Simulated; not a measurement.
# CdCrF6, r2SCAN +U with spin-orbit coupling: a self-consistent calculation at fixed positions

Program: an electronic-structure code (development build), plane waves with its own PAW datasets. The cell is strained, with displaced atoms. It was generated, and needn't be a real material.

## Input

Lengths are in Å, energies in eV and positions fractional. Keys for the starting density, mixing and convergence are left out.

```yaml
crystal:
  lattice:
    - [2.796263, 4.499748, 0.051204]
    - [-2.615797, 4.395555, -0.139555]
    - [0.113965, -3.011661, 4.629333]
  atoms:
    - { symbol: Cd, position: [0.502519, 0.485523, 0.500953] }
    - { symbol: Cr, position: [0.997484, 0.007735, 0.022317], spin: 3, spin_axis: [0.52779, 0.84932, 0.00966] }
    - { symbol: F, position: [0.24743, 0.615698, 0.782497] }
    - { symbol: F, position: [0.92238, 0.235577, 0.779128] }
    - { symbol: F, position: [0.654439, 0.914494, 0.771385] }
    - { symbol: F, position: [0.788865, 0.38714, 0.244798] }
    - { symbol: F, position: [0.062829, 0.780572, 0.221791] }
    - { symbol: F, position: [0.370714, 0.059558, 0.226425] }
kpoints:
  mp_grid: { grid: [4, 4, 4], shift: [0.5, 0.5, 0.0] }
magnetization:
  noncollinear: true
  spin_orbit: true
scf:
  occupations: { method: fermi_dirac, width: 0.1169 }
hamiltonian:
  pseudopotentials: { kind: paw_fr }
  xc: r2scan
  hubbard:
    projectors: all-electron-ortho-atomic
    sites: [{ species: Cr, l: d, u_eff: 2.98 }]
basis:
  ecutwfc: 500
```

## Result

- Free energy: -16501.0954 eV per cell, -2062.6369 eV per atom (its zero depends on the PAW datasets)
- Energy extrapolated to zero smearing: -16501.0944 eV per cell
- Valence electrons: 76
- k-points at the start of the run: 64
- Spin: spinor wavefunctions
- Total spin moment of the cell: about (1.1, 1.7, 0.0) μB

Electrons near each atom are the smooth valence density's integral over a sphere (radii in Å: Cd 1.40, Cr 1.40, F 0.96). The spheres may overlap, only waves up to 11 Å⁻¹ are summed, and the values aren't ionic charges. The spin moments are the program's own, under a smooth weight round each atom that overlaps its neighbours', so an atom can show some of a neighbour's spin and they needn't add up to the total.

| Atom | Electrons | Spin moment (x, y, z), μB |
|---|---|---|
| Cd 1 | 18.53 | 0.00, 0.00, 0.00 |
| Cr 2 | 14.47 | 1.00, 1.61, 0.02 |
| F 3 | 6.72 | 0.04, 0.06, 0.00 |
| F 4 | 6.69 | 0.03, 0.04, 0.00 |
| F 5 | 6.74 | 0.07, 0.11, 0.00 |
| F 6 | 6.74 | 0.08, 0.13, 0.00 |
| F 7 | 6.72 | 0.07, 0.12, 0.00 |
| F 8 | 6.74 | 0.06, 0.10, 0.00 |

Eigenvalues of the Hubbard occupation matrices (spin and orbital together):

- Cr 2 3d: 0.12 0.12 0.16 0.27 0.27 0.28 0.33 0.35 0.96 0.96

Long-wave Fourier components of the smooth valence density, as its integral over the cell times exp(-iG·r), in electrons:

| h k l | d, Å | Re | Im |
|---|---|---|---|
| 0 0 1 | 4.590 | 0.22 | -1.46 |
| 1 0 0 | 4.520 | -0.08 | 1.39 |
| 1 1 -1 | 4.257 | 0.57 | -0.61 |
| 0 1 0 | 4.215 | -1.63 | -1.08 |
| 0 1 -1 | 3.920 | 27.7 | 4.07 |
| 1 0 -1 | 3.790 | 28.7 | 1.37 |
| 1 1 0 | 3.697 | 27.4 | -0.08 |
| 1 0 1 | 2.849 | 20.2 | -2.91 |
| 1 1 -2 | 2.751 | 19.2 | 2.92 |
| 1 -1 0 | 2.699 | 7.86 | 0.11 |
| 0 1 1 | 2.650 | 20.0 | -0.64 |
| 2 1 -1 | 2.643 | 4.14 | 2.95 |
| 1 2 -1 | 2.554 | 6.81 | 3.01 |
| 0 1 -2 | 2.434 | -7.18 | 1.76 |

This state isn't known to be the ground state.
